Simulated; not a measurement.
# W2Y2Si2, PBE: a self-consistent calculation at fixed positions

Program: an electronic-structure code (development build), plane waves with its own PAW datasets. The cell is a known structure type with other elements put in, then strained and with its atoms displaced. It was generated, and needn't be a real material.

## Input

Lengths are in Å, energies in eV and positions fractional. Keys for the starting density, mixing and convergence are left out.

```yaml
crystal:
  lattice:
    - [4.023103, 0.155082, 0.024881]
    - [1.674758, -8.342235, 0.009188]
    - [-0.024107, -0.001451, -3.541467]
  atoms:
    - { symbol: W, position: [0.937208, 0.17947, 0.785261] }
    - { symbol: W, position: [0.102918, 0.812975, 0.248617] }
    - { symbol: "Y", position: [0.304414, 0.389233, 0.248831] }
    - { symbol: "Y", position: [0.704461, 0.612158, 0.735874] }
    - { symbol: Si, position: [0.465869, 0.064345, 0.28965] }
    - { symbol: Si, position: [0.523205, 0.92589, 0.755984] }
kpoints:
  mp_grid: { grid: [5, 2, 5], shift: [0.5, 0.5, 0.0] }
magnetization:
  spin_polarized: false
scf:
  occupations: { method: fermi_dirac }
  lower_state_search: "off"
hamiltonian:
  pseudopotentials: { kind: paw }
  xc: pbe
basis:
  ecutwfc: 420
```

## Result

- Free energy: -29734.8733 eV per cell, -4955.8122 eV per atom (its zero depends on the PAW datasets)
- Energy extrapolated to zero smearing: -29734.7800 eV per cell
- Valence electrons: 58
- k-points at the start of the run: 25
- Spin: not polarised

Electrons near each atom are the smooth valence density's integral over a sphere (radii in Å: W 1.40, Y 1.40, Si 1.40). The spheres may overlap, only waves up to 11 Å⁻¹ are summed, and the values aren't ionic charges.

| Atom | Electrons |
|---|---|
| W 1 | 12.12 |
| W 2 | 12.16 |
| Y 3 | 9.06 |
| Y 4 | 9.09 |
| Si 5 | 3.99 |
| Si 6 | 4.03 |

Long-wave Fourier components of the smooth valence density, as its integral over the cell times exp(-iG·r), in electrons:

| h k l | d, Å | Re | Im |
|---|---|---|---|
| 0 1 0 | 8.401 | 1.56 | 0.51 |
| 0 2 0 | 4.200 | -8.24 | -0.49 |
| 1 0 0 | 3.975 | 8.20 | -2.13 |
| 1 1 0 | 3.836 | 6.10 | -1.64 |
| 0 0 1 | 3.541 | 1.13 | -0.19 |
| 1 -1 0 | 3.391 | 6.00 | 0.03 |
| 0 1 1 | 3.263 | 6.70 | -1.42 |
| 0 1 -1 | 3.263 | -5.02 | -2.05 |
| 1 2 0 | 3.147 | 4.62 | -0.28 |
| 0 3 0 | 2.800 | -6.90 | -0.90 |
| 0 2 1 | 2.708 | 16.1 | -0.02 |
| 0 2 -1 | 2.707 | -18.4 | -0.86 |
| 1 -2 0 | 2.682 | -21.6 | 2.28 |
| 1 0 -1 | 2.661 | 16.6 | -0.74 |

This state isn't known to be the ground state.
